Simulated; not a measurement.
# Pb2Pd2O4, PBE with spin-orbit coupling: a self-consistent calculation at fixed positions

Program: an electronic-structure code (development build), plane waves with its own PAW datasets. The cell matches entry 2002191 of the Crystallography Open Database, at 1.018 times its volume per atom.

## Input

Lengths are in Å, energies in eV and positions fractional. Keys for the starting density, mixing and convergence are left out.

```yaml
crystal:
  lattice:
    - [0.0, 0.0, 4.687898]
    - [4.758317, -2.747853, 2.343949]
    - [4.758317, 2.747853, -2.343949]
  atoms:
    - { symbol: Pb, position: [0.0247, 0.75, 0.25] }
    - { symbol: Pb, position: [0.9753, 0.25, 0.75] }
    - { symbol: Pd, position: [0.5, 0.0, 0.5], spin: 1, spin_axis: [0.79653, 0.45998, -0.39237] }
    - { symbol: Pd, position: [0.5, 0.5, 0.0], spin: 1, spin_axis: [0.79653, 0.45998, -0.39237] }
    - { symbol: O, position: [0.0, 0.354, 0.354] }
    - { symbol: O, position: [0.5, 0.146, 0.146] }
    - { symbol: O, position: [0.0, 0.646, 0.646] }
    - { symbol: O, position: [0.5, 0.854, 0.854] }
kpoints:
  mp_grid: { grid: [5, 4, 4], shift: [0.0, 0.5, 0.5] }
magnetization:
  noncollinear: true
  spin_orbit: true
scf:
  occupations: { method: fermi_dirac }
hamiltonian:
  pseudopotentials: { kind: paw_fr }
  xc: pbe
basis:
  ecutwfc: 420
```

## Result

- Free energy: -40105.7792 eV per cell, -5013.2224 eV per atom (its zero depends on the PAW datasets)
- Energy extrapolated to zero smearing: -40105.7677 eV per cell
- Valence electrons: 88
- k-points at the start of the run: 40
- Spin: spinor wavefunctions, with every site's spin moment under 0.01 μB

Electrons near each atom are the smooth valence density's integral over a sphere (radii in Å: Pb 1.40, Pd 1.40, O 0.95). The spheres may overlap, only waves up to 11 Å⁻¹ are summed, and the values aren't ionic charges.

| Atom | Electrons |
|---|---|
| Pb 1 | 12.00 |
| Pb 2 | 12.00 |
| Pd 3 | 17.44 |
| Pd 4 | 17.44 |
| O 5 | 5.62 |
| O 6 | 5.62 |
| O 7 | 5.62 |
| O 8 | 5.62 |

Long-wave Fourier components of the smooth valence density, as the integral over the cell of the density times exp(-iG·r), in electrons:

| h k l | d, Å | Re | Im |
|---|---|---|---|
| 0 1 1 | 4.758 | -14.3 | 0.00 |
| 1 0 -1 | 4.205 | -9.40 | 0.00 |
| 1 1 0 | 4.205 | -9.40 | 0.00 |
| 1 0 0 | 3.567 | -8.77 | 0.00 |
| 1 1 -1 | 3.567 | 8.77 | 0.00 |
| 1 0 -2 | 2.854 | -36.2 | 0.00 |
| 1 1 1 | 2.854 | 36.2 | 0.00 |
| 1 2 0 | 2.854 | -36.2 | 0.00 |
| 1 -1 -1 | 2.854 | 36.2 | 0.00 |
| 0 1 -1 | 2.748 | -18.5 | 0.00 |
| 1 2 1 | 2.627 | 16.8 | 0.00 |
| 1 -1 -2 | 2.627 | 16.8 | 0.00 |
| 0 0 2 | 2.380 | 3.55 | 0.00 |
| 0 2 0 | 2.380 | 3.55 | 0.00 |

This state isn't known to be the ground state.
